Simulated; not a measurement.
# H6Y3, LDA: a self-consistent calculation at fixed positions

Program: an electronic-structure code (development build), plane waves with its own PAW datasets. The cell is a slab in vacuum. It was generated, and needn't be a real material.

## Input

Lengths are in Å, energies in eV and positions fractional. Keys for the starting density, mixing and convergence are left out.

```yaml
crystal:
  lattice:
    - [3.72806, 0.0, 0.0]
    - [1.863292, 3.26798, 0.0]
    - [0.0, 0.0, 25.25378853]
  atoms:
    - { symbol: H, position: [0.268167, 0.283059, 0.33658316] }
    - { symbol: H, position: [0.641363, 0.606614, 0.46173306] }
    - { symbol: H, position: [0.922483, 0.00159, 0.5798569] }
    - { symbol: H, position: [0.99177, 0.923037, 0.39746738] }
    - { symbol: H, position: [0.261468, 0.317649, 0.51384169] }
    - { symbol: H, position: [0.592073, 0.669083, 0.63625401] }
    - { symbol: "Y", position: [0.29178, 0.32097, 0.42839025] }
    - { symbol: "Y", position: [0.639067, 0.633727, 0.54639363] }
    - { symbol: "Y", position: [0.983511, 0.994978, 0.66341684] }
kpoints:
  mp_grid: { grid: [6, 6, 1], shift: [0.0, 0.5, 0.0] }
magnetization:
  spin_polarized: false
scf:
  occupations: { method: fermi_dirac }
  lower_state_search: "off"
hamiltonian:
  pseudopotentials: { kind: paw }
  xc: lda
efield:
  axis: 3
  dipole_correction: true
  amplitude: -0.073
basis:
  ecutwfc: 420
```

## Result

- Free energy: -11332.6408 eV per cell, -1259.1823 eV per atom (its zero depends on the PAW datasets)
- Energy extrapolated to zero smearing: -11332.5602 eV per cell
- Valence electrons: 39
- k-points at the start of the run: 18
- Spin: not polarised

Electrons near each atom are the smooth valence density's integral over a sphere (radii in Å: H 0.66, Y 1.40). The spheres may overlap, only waves up to 11 Å⁻¹ are summed, and the values aren't ionic charges.

| Atom | Electrons |
|---|---|
| H 1 | 0.49 |
| H 2 | 0.67 |
| H 3 | 0.67 |
| H 4 | 0.62 |
| H 5 | 0.66 |
| H 6 | 0.66 |
| Y 7 | 8.85 |
| Y 8 | 8.90 |
| Y 9 | 8.85 |

Long-wave Fourier components of the smooth valence density, as the integral over the cell of the density times exp(-iG·r), in electrons:

| h k l | d, Å | Re | Im |
|---|---|---|---|
| 0 0 1 | 25.254 | -30.5 | 7.28 |
| 0 0 2 | 12.627 | 12.3 | -6.51 |
| 0 0 3 | 8.418 | 1.74 | -1.16 |
| 0 0 4 | 6.313 | -4.80 | 7.28 |
| 0 0 5 | 5.051 | 1.36 | -5.53 |
| 0 0 6 | 4.209 | 0.01 | -2.45 |
| 0 0 7 | 3.608 | 4.18 | 9.76 |
| 0 1 0 | 3.268 | -0.60 | -0.64 |
| 0 1 1 | 3.241 | -1.36 | 4.99 |
| 0 1 -1 | 3.241 | 7.13 | -4.25 |
| 1 0 0 | 3.239 | 0.70 | -0.67 |
| 1 1 0 | 3.238 | 0.39 | -1.31 |
| 1 0 1 | 3.212 | -3.29 | 4.26 |
| 1 0 -1 | 3.212 | 6.53 | -3.37 |

This state isn't known to be the ground state.
